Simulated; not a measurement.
# Pt3GdAu, PBEsol: a self-consistent calculation at fixed positions

Program: an electronic-structure code (development build), plane waves with its own PAW datasets. The cell is a crystal's, with a point defect. It was generated, and needn't be a real material.

## Input

Lengths are in Å, energies in eV and positions fractional. Keys for the starting density, mixing and convergence are left out.

```yaml
crystal:
  lattice:
    - [4.574758, 0.039887, 0.051203]
    - [0.039887, 4.362078, -0.101328]
    - [0.051203, -0.101328, 4.455506]
  atoms:
    - { symbol: Pt, position: [0.005674, 0.493978, 0.48171] }
    - { symbol: Pt, position: [0.508003, 0.012094, 0.513965] }
    - { symbol: Pt, position: [0.508756, 0.471197, 0.008437] }
    - { symbol: Gd, position: [0.018658, 0.02963, 0.005755] }
    - { symbol: Au, position: [0.531249, 0.491765, 0.533154] }
kpoints:
  mp_grid: { grid: [4, 4, 4], shift: [0.0, 0.5, 0.5] }
magnetization:
  spin_polarized: false
scf:
  occupations: { method: fermi_dirac }
  lower_state_search: "off"
hamiltonian:
  pseudopotentials: { kind: paw }
  xc: pbesol
basis:
  ecutwfc: 420
```

## Result

- Free energy: -59372.0339 eV per cell, -11874.4068 eV per atom (its zero depends on the PAW datasets)
- Energy extrapolated to zero smearing: -59371.5684 eV per cell
- Valence electrons: 91
- k-points at the start of the run: 32
- Spin: not polarised

Electrons near each atom are the smooth valence density's integral over a sphere (radii in Å: Pt 1.40, Gd 1.40, Au 1.40). The spheres may overlap, only waves up to 11 Å⁻¹ are summed, and the values aren't ionic charges.

| Atom | Electrons |
|---|---|
| Pt 1 | 17.48 |
| Pt 2 | 17.78 |
| Pt 3 | 17.66 |
| Gd 4 | 15.83 |
| Au 5 | 20.06 |

Long-wave Fourier components of the smooth valence density, as its integral over the cell times exp(-iG·r), in electrons:

| h k l | d, Å | Re | Im |
|---|---|---|---|
| 1 0 0 | 4.573 | -15.5 | 2.34 |
| 0 0 1 | 4.451 | -15.1 | 1.48 |
| 0 1 0 | 4.358 | -15.4 | -7.42 |
| 1 0 1 | 3.228 | 10.7 | -7.86 |
| 0 1 -1 | 3.189 | 11.5 | -2.22 |
| 1 1 0 | 3.185 | 11.1 | -2.24 |
| 1 0 -1 | 3.153 | 11.7 | 1.43 |
| 1 -1 0 | 3.126 | 10.9 | -4.29 |
| 0 1 1 | 3.044 | 11.0 | -2.15 |
| 1 -1 1 | 2.619 | 28.0 | 1.92 |
| 1 1 -1 | 2.612 | 26.8 | -2.81 |
| 1 1 1 | 2.569 | 26.5 | 0.23 |
| 1 -1 -1 | 2.501 | 25.5 | -0.97 |
| 2 0 0 | 2.287 | 39.3 | -7.37 |

This state isn't known to be the ground state.
